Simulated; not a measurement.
# CaAl2Ge2, PBE: a self-consistent calculation at fixed positions

Program: an electronic-structure code (development build), plane waves with its own PAW datasets. The cell is strained, with displaced atoms. It was generated, and needn't be a real material.

## Input

Lengths are in Å, energies in eV and positions fractional. Keys for the starting density, mixing and convergence are left out.

```yaml
crystal:
  lattice:
    - [4.152699, -0.036848, -0.017414]
    - [-2.108261, 3.562148, 0.055286]
    - [-0.029928, 0.092434, 6.943714]
  atoms:
    - { symbol: Ca, position: [0.984218, 0.01077, 0.003235] }
    - { symbol: Al, position: [0.421764, 0.70673, 0.612453] }
    - { symbol: Al, position: [0.597785, 0.293388, 0.380435] }
    - { symbol: Ge, position: [0.367945, 0.668558, 0.239571] }
    - { symbol: Ge, position: [0.575967, 0.315504, 0.771215] }
kpoints:
  mp_grid: { grid: [5, 5, 3], shift: [0.0, 0.5, 0.0] }
magnetization:
  spin_polarized: false
scf:
  occupations: { method: fermi_dirac }
  lower_state_search: "off"
hamiltonian:
  pseudopotentials: { kind: paw }
  xc: pbe
basis:
  ecutwfc: 420
```

## Result

- Free energy: -11482.2535 eV per cell, -2296.4507 eV per atom (its zero depends on the PAW datasets)
- Energy extrapolated to zero smearing: -11482.2385 eV per cell
- Valence electrons: 44
- k-points at the start of the run: 38
- Spin: not polarised

Electrons near each atom are the smooth valence density's integral over a sphere (radii in Å: Ca 1.40, Al 1.40, Ge 1.40). The spheres may overlap, only waves up to 11 Å⁻¹ are summed, and the values aren't ionic charges.

| Atom | Electrons |
|---|---|
| Ca 1 | 8.63 |
| Al 2 | 2.24 |
| Al 3 | 2.17 |
| Ge 4 | 13.23 |
| Ge 5 | 13.21 |

Long-wave Fourier components of the smooth valence density, as its integral over the cell times exp(-iG·r), in electrons:

| h k l | d, Å | Re | Im |
|---|---|---|---|
| 0 0 1 | 6.942 | 7.96 | -0.32 |
| 1 -1 0 | 3.610 | 1.82 | 0.58 |
| 1 0 0 | 3.555 | -11.8 | -2.24 |
| 0 1 0 | 3.542 | -3.56 | -0.92 |
| 0 0 2 | 3.471 | -14.2 | 1.15 |
| 1 -1 -1 | 3.230 | -13.1 | -2.22 |
| 0 1 1 | 3.189 | 22.4 | -0.26 |
| 1 -1 1 | 3.176 | 24.5 | 2.68 |
| 1 0 1 | 3.172 | -6.46 | -1.50 |
| 1 0 -1 | 3.156 | 16.4 | 2.85 |
| 0 1 -1 | 3.122 | -11.8 | -1.86 |
| 1 -1 -2 | 2.528 | 4.27 | 1.02 |
| 0 1 2 | 2.513 | 15.6 | -0.69 |
| 1 0 2 | 2.491 | 15.9 | 1.52 |

This state isn't known to be the ground state.
